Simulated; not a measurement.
# Ni3Sc3P3, r2SCAN: a self-consistent calculation at fixed positions

Program: an electronic-structure code (development build), plane waves with its own PAW datasets. The cell is a known structure type with other elements put in, at an estimated volume. It was generated, and needn't be a real material.

## Input

Lengths are in Å, energies in eV and positions fractional. Keys for the starting density, mixing and convergence are left out.

```yaml
crystal:
  lattice:
    - [3.017716, 5.226833, 0.0]
    - [-3.017716, 5.226833, 0.0]
    - [0.0, 0.0, 3.814237]
  atoms:
    - { symbol: Ni, position: [0.25034, 0.74966, 0.0] }
    - { symbol: Ni, position: [0.74966, 0.0, 0.0] }
    - { symbol: Ni, position: [0.0, 0.25034, 0.0] }
    - { symbol: Sc, position: [0.58647, 0.41353, 0.5] }
    - { symbol: Sc, position: [0.41353, 0.0, 0.5] }
    - { symbol: Sc, position: [0.0, 0.58647, 0.5] }
    - { symbol: P, position: [0.33333, 0.33334, 0.0] }
    - { symbol: P, position: [0.66667, 0.66666, 0.0] }
    - { symbol: P, position: [0.0, 0.0, 0.5] }
kpoints:
  mp_grid: { grid: [4, 4, 5], shift: [0.0, 0.0, 0.0] }
magnetization:
  spin_polarized: false
scf:
  occupations: { method: fermi_dirac, width: 0.0999 }
  lower_state_search: "off"
hamiltonian:
  pseudopotentials: { kind: paw }
  xc: r2scan
basis:
  ecutwfc: 500
```

## Result

- Free energy: -26246.0893 eV per cell, -2916.2321 eV per atom (its zero depends on the PAW datasets)
- Energy extrapolated to zero smearing: -26246.0389 eV per cell
- Valence electrons: 102
- k-points at the start of the run: 12
- Spin: not polarised

Electrons near each atom are the smooth valence density's integral over a sphere (radii in Å: Ni 1.38, Sc 1.40, P 1.39). The spheres may overlap, only waves up to 11 Å⁻¹ are summed, and the values aren't ionic charges.

| Atom | Electrons |
|---|---|
| Ni 1 | 18.11 |
| Ni 2 | 18.11 |
| Ni 3 | 18.11 |
| Sc 4 | 9.84 |
| Sc 5 | 9.84 |
| Sc 6 | 9.84 |
| P 7 | 5.10 |
| P 8 | 5.10 |
| P 9 | 5.05 |

Long-wave Fourier components of the smooth valence density, as the integral over the cell of the density times exp(-iG·r), in electrons:

| h k l | d, Å | Re | Im |
|---|---|---|---|
| 0 1 0 | 5.227 | 9.87 | 0.00 |
| 1 0 0 | 5.227 | 9.87 | 0.00 |
| 1 1 0 | 5.227 | 9.87 | 0.00 |
| 0 0 1 | 3.814 | 25.1 | 0.00 |
| 0 1 1 | 3.081 | 14.5 | 0.00 |
| 0 1 -1 | 3.081 | 14.5 | 0.00 |
| 1 0 1 | 3.081 | 14.5 | 0.00 |
| 1 0 -1 | 3.081 | 14.5 | 0.00 |
| 1 1 1 | 3.081 | 14.5 | 0.00 |
| 1 1 -1 | 3.081 | 14.5 | 0.00 |
| 1 2 0 | 3.018 | -16.2 | 15.2 |
| 1 -1 0 | 3.018 | -16.2 | 15.2 |
| 2 1 0 | 3.018 | -16.2 | -15.2 |
| 0 2 0 | 2.613 | -2.04 | 0.00 |

This state isn't known to be the ground state. Spin polarisation was switched off, and a magnetic state may lie much lower.
